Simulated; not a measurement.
# Bi2Pb2Re, a composed functional: a self-consistent calculation at fixed positions

Program: an electronic-structure code (development build), plane waves with its own PAW datasets. The cell is a crystal's, with a point defect. It was generated, and needn't be a real material.

## Input

Lengths are in Å, energies in eV and positions fractional. Keys for the starting density, mixing and convergence are left out.

```yaml
crystal:
  lattice:
    - [-3.349838, 6.748814, 3.362841]
    - [3.38605, 0.003563, 3.391927]
    - [3.385786, 3.390467, 0.003827]
  atoms:
    - { symbol: Bi, position: [0.965548, 0.038455, 0.961187] }
    - { symbol: Bi, position: [0.505475, 0.453814, 0.029511] }
    - { symbol: Pb, position: [0.269614, 0.79432, 0.498805] }
    - { symbol: Pb, position: [0.730624, 0.218452, 0.580416] }
    - { symbol: Re, position: [0.615242, 0.892718, 0.205119] }
kpoints:
  mp_grid: { grid: [3, 5, 5], shift: [0.5, 0.0, 0.5] }
magnetization:
  spin_polarized: false
scf:
  occupations: { method: methfessel_paxton, width: 0.1971 }
  lower_state_search: "off"
hamiltonian:
  pseudopotentials: { kind: paw }
  xc: { exchange: { pbe: 0.51, slater: 0.49 }, correlation: pbe }
basis:
  ecutwfc: 420
```

## Result

- Free energy: -58505.2976 eV per cell, -11701.0595 eV per atom (its zero depends on the PAW datasets)
- Energy extrapolated to zero smearing: -58505.2952 eV per cell
- Valence electrons: 73
- k-points at the start of the run: 38
- Spin: not polarised

Electrons near each atom are the smooth valence density's integral over a sphere (radii in Å: Bi 1.40, Pb 1.40, Re 1.40). The spheres may overlap, only waves up to 11 Å⁻¹ are summed, and the values aren't ionic charges.

| Atom | Electrons |
|---|---|
| Bi 1 | 12.82 |
| Bi 2 | 12.96 |
| Pb 3 | 12.01 |
| Pb 4 | 12.24 |
| Re 5 | 13.83 |

Long-wave Fourier components of the smooth valence density, as its integral over the cell times exp(-iG·r), in electrons:

| h k l | d, Å | Re | Im |
|---|---|---|---|
| 1 0 0 | 7.771 | -13.6 | 12.4 |
| 0 1 0 | 4.087 | 13.0 | 1.10 |
| 1 0 1 | 4.085 | 1.23 | 17.2 |
| 0 1 1 | 4.085 | 9.13 | -7.31 |
| 1 1 1 | 3.913 | -0.64 | 18.4 |
| 1 -1 0 | 3.908 | -2.05 | 10.8 |
| 0 0 1 | 3.907 | 4.85 | -4.98 |
| 2 0 0 | 3.885 | 2.12 | -6.86 |
| 1 1 0 | 3.383 | 23.7 | 1.90 |
| 2 0 1 | 3.381 | 23.1 | -4.46 |
| 1 -1 -1 | 3.377 | 24.0 | 6.38 |
| 2 1 1 | 3.104 | -1.46 | -5.43 |
| 1 0 -1 | 3.098 | -1.68 | -4.54 |
| 2 -1 0 | 3.098 | -5.55 | 0.57 |

This state isn't known to be the ground state.
